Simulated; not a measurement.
# TiFeO2, PBE: a self-consistent calculation at fixed positions

Program: an electronic-structure code (development build), plane waves with its own PAW datasets. The cell is a known structure type with other elements put in, at an estimated volume. It was generated, and needn't be a real material.

## Input

Lengths are in Å, energies in eV and positions fractional. Keys for the starting density, mixing and convergence are left out.

```yaml
crystal:
  lattice:
    - [1.45299676, 2.51666233, 0.0]
    - [-1.45299676, 2.51666233, 0.0]
    - [0.0, -1.67777489, 6.0877763]
  atoms:
    - { symbol: Ti, position: [0.0, 0.0, 0.0], spin: 1, spin_axis: [1.0, 0.0, 0.0] }
    - { symbol: Fe, position: [0.5, 0.5, 0.5], spin: 4, spin_axis: [1.0, 0.0, 0.0] }
    - { symbol: O, position: [0.11215, 0.11215, 0.33645] }
    - { symbol: O, position: [0.88785, 0.88785, 0.66355] }
kpoints:
  mp_grid: { grid: [7, 7, 3], shift: [0.0, 0.0, 0.5] }
magnetization:
  noncollinear: true
  spin_orbit: false
  spin_spiral: { q: [0.0, 0.0, 0.0] }
scf:
  occupations: { method: fermi_dirac }
hamiltonian:
  pseudopotentials: { kind: paw }
  xc: pbe
basis:
  ecutwfc: 420
```

## Result

- Free energy: -8114.8678 eV per cell, -2028.7169 eV per atom (its zero depends on the PAW datasets)
- Energy extrapolated to zero smearing: -8114.7785 eV per cell
- Valence electrons: 40
- k-points at the start of the run: 44
- Spin: spinor wavefunctions

Electrons near each atom are the smooth valence density's integral over a sphere (radii in Å: Ti 1.40, Fe 1.40, O 0.95). The spheres may overlap, only waves up to 11 Å⁻¹ are summed, and the values aren't ionic charges. The spin moments are the program's own, under a smooth weight round each atom that overlaps its neighbours', so an atom can show some of a neighbour's spin and they needn't add up to the total. Each is in the spiral's frame at its atom.

| Atom | Electrons | Spin moment (x, y, z), μB |
|---|---|---|
| Ti 1 | 11.03 | 0.15, 0.00, 0.00 |
| Fe 2 | 16.67 | 0.82, 0.00, 0.00 |
| O 3 | 5.72 | 0.12, 0.00, 0.00 |
| O 4 | 5.72 | 0.12, 0.00, 0.00 |

Long-wave Fourier components of the smooth valence density, as its integral over the cell times exp(-iG·r), in electrons:

| h k l | d, Å | Re | Im |
|---|---|---|---|
| 0 0 1 | 6.088 | -9.91 | 0.00 |
| 0 0 2 | 3.044 | 14.7 | 0.00 |
| 1 1 -1 | 2.493 | 1.89 | 0.00 |
| 0 1 0 | 2.493 | 1.89 | 0.00 |
| 1 0 0 | 2.493 | 1.89 | 0.00 |
| 0 1 -1 | 2.426 | 17.1 | 0.00 |
| 1 1 0 | 2.426 | 17.1 | 0.00 |
| 1 0 -1 | 2.426 | 17.1 | 0.00 |
| 1 1 -2 | 2.204 | 8.17 | 0.00 |
| 0 1 1 | 2.204 | 8.17 | 0.00 |
| 1 0 1 | 2.204 | 8.17 | 0.00 |
| 0 1 -2 | 2.072 | -9.52 | 0.00 |
| 1 1 1 | 2.072 | -9.52 | 0.00 |
| 1 0 -2 | 2.072 | -9.52 | 0.00 |

This state isn't known to be the ground state.
